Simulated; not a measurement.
# Nb2B2O8, PBE +U: a self-consistent calculation at fixed positions

Program: an electronic-structure code (development build), plane waves with its own PAW datasets. The cell is strained, with displaced atoms. It was generated, and needn't be a real material.

## Input

Lengths are in Å, energies in eV and positions fractional. Keys for the starting density, mixing and convergence are left out.

```yaml
crystal:
  lattice:
    - [-3.003495, 3.244293, 2.852512]
    - [3.011498, -3.114449, 2.714247]
    - [3.053323, 3.164278, -2.705166]
  atoms:
    - { symbol: Nb, position: [0.906336, 0.140171, 0.76568] }
    - { symbol: Nb, position: [0.11881, 0.859981, 0.238706] }
    - { symbol: B, position: [0.617818, 0.354875, 0.229719] }
    - { symbol: B, position: [0.370697, 0.641358, 0.763623] }
    - { symbol: O, position: [0.282043, 0.216701, 0.089373] }
    - { symbol: O, position: [0.212567, 0.617105, 0.914324] }
    - { symbol: O, position: [0.624236, 0.190671, 0.421556] }
    - { symbol: O, position: [0.199508, 0.263847, 0.577151] }
    - { symbol: O, position: [0.738399, 0.805497, 0.921379] }
    - { symbol: O, position: [0.813834, 0.737237, 0.431302] }
    - { symbol: O, position: [0.379923, 0.791008, 0.584266] }
    - { symbol: O, position: [0.797873, 0.374523, 0.055279] }
kpoints:
  mp_grid: { grid: [4, 5, 4], shift: [0.5, 0.0, 0.0] }
magnetization:
  spin_polarized: false
scf:
  occupations: { method: fermi_dirac }
hamiltonian:
  pseudopotentials: { kind: paw }
  xc: pbe
  hubbard:
    sites: [{ species: Nb, l: d, u_eff: 1.06 }]
    projectors: all-electron-ortho-atomic
basis:
  ecutwfc: 420
```

## Result

- Free energy: -13962.5740 eV per cell, -1163.5478 eV per atom (its zero depends on the PAW datasets)
- Energy extrapolated to zero smearing: -13962.5740 eV per cell
- Valence electrons: 80
- k-points at the start of the run: 40
- Spin: not polarised

Electrons near each atom are the smooth valence density's integral over a sphere (radii in Å: Nb 1.40, B 1.15, O 0.95). The spheres may overlap, only waves up to 11 Å⁻¹ are summed, and the values aren't ionic charges.

| Atom | Electrons |
|---|---|
| Nb 1 | 11.92 |
| Nb 2 | 11.65 |
| B 3 | 4.77 |
| B 4 | 5.74 |
| O 5 | 5.89 |
| O 6 | 6.12 |
| O 7 | 5.83 |
| O 8 | 5.88 |
| O 9 | 5.81 |
| O 10 | 5.85 |
| O 11 | 5.91 |
| O 12 | 5.96 |

Eigenvalues of the Hubbard occupation matrices (for one spin):

- Nb 1 4d: 0.27 0.28 0.31 0.32 0.33
- Nb 2 4d: 0.26 0.29 0.30 0.31 0.33

Long-wave Fourier components of the smooth valence density, as the integral over the cell of the density times exp(-iG·r), in electrons:

| h k l | d, Å | Re | Im |
|---|---|---|---|
| 0 0 1 | 4.438 | 1.74 | 1.05 |
| 1 -1 0 | 4.368 | 0.90 | 0.88 |
| 1 0 0 | 4.299 | 8.77 | -1.24 |
| 0 1 -1 | 4.106 | -7.81 | -0.10 |
| 0 1 0 | 4.104 | 6.57 | -0.21 |
| 1 0 -1 | 4.094 | 6.66 | -0.53 |
| 1 -1 1 | 3.201 | -24.4 | 0.83 |
| 1 -1 -1 | 3.032 | 22.9 | -0.10 |
| 1 1 -1 | 2.781 | -2.09 | -0.52 |
| 1 0 1 | 2.581 | 4.02 | 1.14 |
| 2 -1 0 | 2.551 | 6.23 | 0.10 |
| 0 1 -2 | 2.494 | 2.08 | -0.53 |
| 0 1 1 | 2.493 | -3.71 | -1.27 |
| 1 -2 1 | 2.471 | 2.57 | 1.80 |

This state isn't known to be the ground state.
